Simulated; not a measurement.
# FeTeAg2S4, a composed functional: a self-consistent calculation at fixed positions

Program: an electronic-structure code (development build), plane waves with its own PAW datasets. The cell is a known structure type with other elements put in, at an estimated volume. It was generated, and needn't be a real material.

## Input

Lengths are in Å, energies in eV and positions fractional. Keys for the starting density, mixing and convergence are left out.

```yaml
crystal:
  lattice:
    - [0.0, 5.763779, 0.0]
    - [5.763779, 0.0, 0.0]
    - [2.881889, 2.881889, -5.502702]
  atoms:
    - { symbol: Fe, position: [0.0, 0.0, 0.0] }
    - { symbol: Te, position: [0.5, 0.5, 0.0] }
    - { symbol: Ag, position: [0.25, 0.75, 0.5] }
    - { symbol: Ag, position: [0.75, 0.25, 0.5] }
    - { symbol: S, position: [0.377, 0.377, 0.736] }
    - { symbol: S, position: [0.623, 0.113, 0.264] }
    - { symbol: S, position: [0.887, 0.887, 0.736] }
    - { symbol: S, position: [0.113, 0.623, 0.264] }
kpoints:
  mp_grid: { grid: [2, 2, 2], shift: [0, 0, 0] }
magnetization:
  spin_polarized: false
scf:
  occupations: { method: fermi_dirac }
hamiltonian:
  pseudopotentials: { kind: paw }
  xc:
    exchange: pbe
    correlation: pbe
    exx: { coeff: 0.111, omega: 0.18 }
basis:
  ecutwfc: 420
```

## Result

The hybrid ran on the mesh above. Its free energy and density were then corrected to a 4×4×3 mesh, by adding the change that a PBE run showed between the two meshes.

- Free energy: -30251.8057 eV per cell, -3781.4757 eV per atom (its zero depends on the PAW datasets)
- Valence electrons: 94
- k-points at the start of the run: 4
- Spin: not polarised

Electrons near each atom are the smooth valence density's integral over a sphere (radii in Å: Fe 1.40, Te 1.40, Ag 1.40, S 1.32). The spheres may overlap, only waves up to 11 Å⁻¹ are summed, and the values aren't ionic charges.

| Atom | Electrons |
|---|---|
| Fe 1 | 15.22 |
| Te 2 | 13.96 |
| Ag 3 | 18.25 |
| Ag 4 | 18.25 |
| S 5 | 5.38 |
| S 6 | 5.38 |
| S 7 | 5.38 |
| S 8 | 5.38 |

Long-wave Fourier components of the smooth valence density, as its integral over the cell times exp(-iG·r), in electrons:

| h k l | d, Å | Re | Im |
|---|---|---|---|
| 0 0 1 | 5.503 | -7.48 | 0.00 |
| 0 1 0 | 5.106 | 1.63 | 0.00 |
| 0 1 1 | 5.106 | 1.63 | 0.00 |
| 1 0 0 | 5.106 | 1.63 | 0.00 |
| 1 0 1 | 5.106 | 1.63 | 0.00 |
| 1 -1 0 | 4.076 | -5.54 | 0.00 |
| 1 1 1 | 4.076 | -5.54 | 0.00 |
| 1 1 2 | 3.275 | 48.6 | -11.9 |
| 1 -1 1 | 3.275 | 48.6 | 11.9 |
| 1 -1 -1 | 3.275 | 48.6 | -11.9 |
| 1 1 0 | 3.275 | 48.6 | 11.9 |
| 0 1 2 | 3.095 | 1.83 | 0.00 |
| 1 0 2 | 3.095 | 1.83 | 0.00 |
| 0 1 -1 | 3.095 | 1.83 | 0.00 |

This state isn't known to be the ground state.
